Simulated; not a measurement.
# B2, PBE0: a self-consistent calculation at fixed positions

Program: an electronic-structure code (development build), plane waves with its own PAW datasets. The system is an isolated atom, molecule or cluster in a periodic box.

## Input

Lengths are in Å, energies in eV and positions fractional. Keys for the starting density, mixing and convergence are left out.

```yaml
crystal:
  lattice:
    - [12.103661, 0.0, 0.0]
    - [0.0, 12.103661, 0.0]
    - [0.0, 0.0, 12.103661]
  atoms:
    - { symbol: B, position: [0.5, 0.5, 0.425737957], spin: 2.0 }
    - { symbol: B, position: [0.5, 0.5, 0.574262043] }
kpoints:
  mp_grid: { grid: [1, 1, 1], shift: [0, 0, 0] }
magnetization:
  spin_polarized: true
scf:
  occupations: { method: gaussian, width: 0.0109 }
hamiltonian:
  pseudopotentials: { kind: paw }
  xc: pbe0
basis:
  ecutwfc: 420
```

## Result

- Free energy: -302.4730 eV per cell, -151.2365 eV per atom (its zero depends on the PAW datasets)
- Valence electrons: 6
- k-points at the start of the run: 1
- Spin: collinear
- Total spin moment of the cell: about 2.0 μB

Electrons near each atom are the smooth valence density's integral over a sphere (radii in Å: B 1.15). The spheres may overlap, only waves up to 11 Å⁻¹ are summed, and the values aren't ionic charges. The spin moments are the program's own, from other spheres that don't overlap.

| Atom | Electrons | Spin moment, μB |
|---|---|---|
| B 1 | 2.15 | 0.49 |
| B 2 | 2.12 | 0.10 |

Long-wave Fourier components of the smooth valence density, as its integral over the cell times exp(-iG·r), in electrons:

| h k l | d, Å | Re | Im |
|---|---|---|---|
| 0 0 1 | 12.104 | -5.09 | 0.01 |
| 0 1 0 | 12.104 | -5.63 | 0.00 |
| 1 0 0 | 12.104 | -5.63 | 0.00 |
| 0 1 1 | 8.559 | 4.78 | -0.01 |
| 0 1 -1 | 8.559 | 4.78 | 0.01 |
| 1 0 1 | 8.559 | 4.78 | -0.01 |
| 1 0 -1 | 8.559 | 4.78 | 0.01 |
| 1 1 0 | 8.559 | 5.30 | 0.00 |
| 1 -1 0 | 8.559 | 5.30 | 0.00 |
| 1 1 1 | 6.988 | -4.50 | 0.01 |
| 1 1 -1 | 6.988 | -4.50 | -0.01 |
| 1 -1 1 | 6.988 | -4.50 | 0.01 |
| 1 -1 -1 | 6.988 | -4.50 | -0.01 |
| 0 0 2 | 6.052 | 2.96 | 0.03 |

This state isn't known to be the ground state.
